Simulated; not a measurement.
# TlPr3, r2SCAN: a self-consistent calculation at fixed positions

Program: an electronic-structure code (development build), plane waves with its own PAW datasets. The cell is strained, with displaced atoms. It was generated, and needn't be a real material.

## Input

Lengths are in Å, energies in eV and positions fractional. Keys for the starting density, mixing and convergence are left out.

```yaml
crystal:
  lattice:
    - [5.003506, -0.007652, 0.009656]
    - [-0.007652, 4.939795, -0.020477]
    - [0.009656, -0.020477, 5.007878]
  atoms:
    - { symbol: Tl, position: [0.975838, 0.013115, 0.007579] }
    - { symbol: Pr, position: [0.08015, 0.499047, 0.501979], spin: 2.0 }
    - { symbol: Pr, position: [0.566825, 0.995219, 0.533002], spin: 2.0 }
    - { symbol: Pr, position: [0.539381, 0.458237, 0.00107], spin: 2.0 }
kpoints:
  mp_grid: { grid: [4, 4, 4], shift: [0.0, 0.5, 0.5] }
magnetization:
  spin_polarized: true
scf:
  occupations: { method: fermi_dirac }
hamiltonian:
  pseudopotentials: { kind: paw }
  xc: r2scan
basis:
  ecutwfc: 500
```

## Result

- Free energy: -32305.8924 eV per cell, -8076.4731 eV per atom (its zero depends on the PAW datasets)
- Energy extrapolated to zero smearing: -32305.7721 eV per cell
- Valence electrons: 52
- k-points at the start of the run: 32
- Spin: collinear
- Total spin moment of the cell: about 8.3 μB

Electrons near each atom are the smooth valence density's integral over a sphere (radii in Å: Tl 1.40, Pr 1.40). The spheres may overlap, only waves up to 11 Å⁻¹ are summed, and the values aren't ionic charges. The spin moments are the program's own, from other spheres that don't overlap.

| Atom | Electrons | Spin moment, μB |
|---|---|---|
| Tl 1 | 11.46 | -0.11 |
| Pr 2 | 10.52 | 2.58 |
| Pr 3 | 10.55 | 2.49 |
| Pr 4 | 10.55 | 2.49 |

Long-wave Fourier components of the smooth valence density, as its integral over the cell times exp(-iG·r), in electrons:

| h k l | d, Å | Re | Im |
|---|---|---|---|
| 0 0 1 | 5.008 | 1.15 | 1.48 |
| 1 0 0 | 5.003 | 0.77 | 3.16 |
| 0 1 0 | 4.940 | 1.25 | -3.02 |
| 1 0 1 | 3.546 | 1.10 | 1.93 |
| 1 0 -1 | 3.533 | 2.07 | 5.03 |
| 0 1 -1 | 3.531 | 1.80 | -3.57 |
| 1 -1 0 | 3.521 | 1.80 | 4.83 |
| 1 1 0 | 3.510 | 2.70 | 6.48 |
| 0 1 1 | 3.502 | 1.63 | -1.61 |
| 1 -1 1 | 2.892 | 19.9 | -7.30 |
| 1 1 -1 | 2.878 | 21.7 | -2.54 |
| 1 1 1 | 2.870 | 20.7 | -5.33 |
| 1 -1 -1 | 2.869 | 20.6 | -4.48 |
| 0 0 2 | 2.504 | 17.8 | -2.40 |

This state isn't known to be the ground state. An open f shell has many self-consistent states, and a run often ends in a higher one.
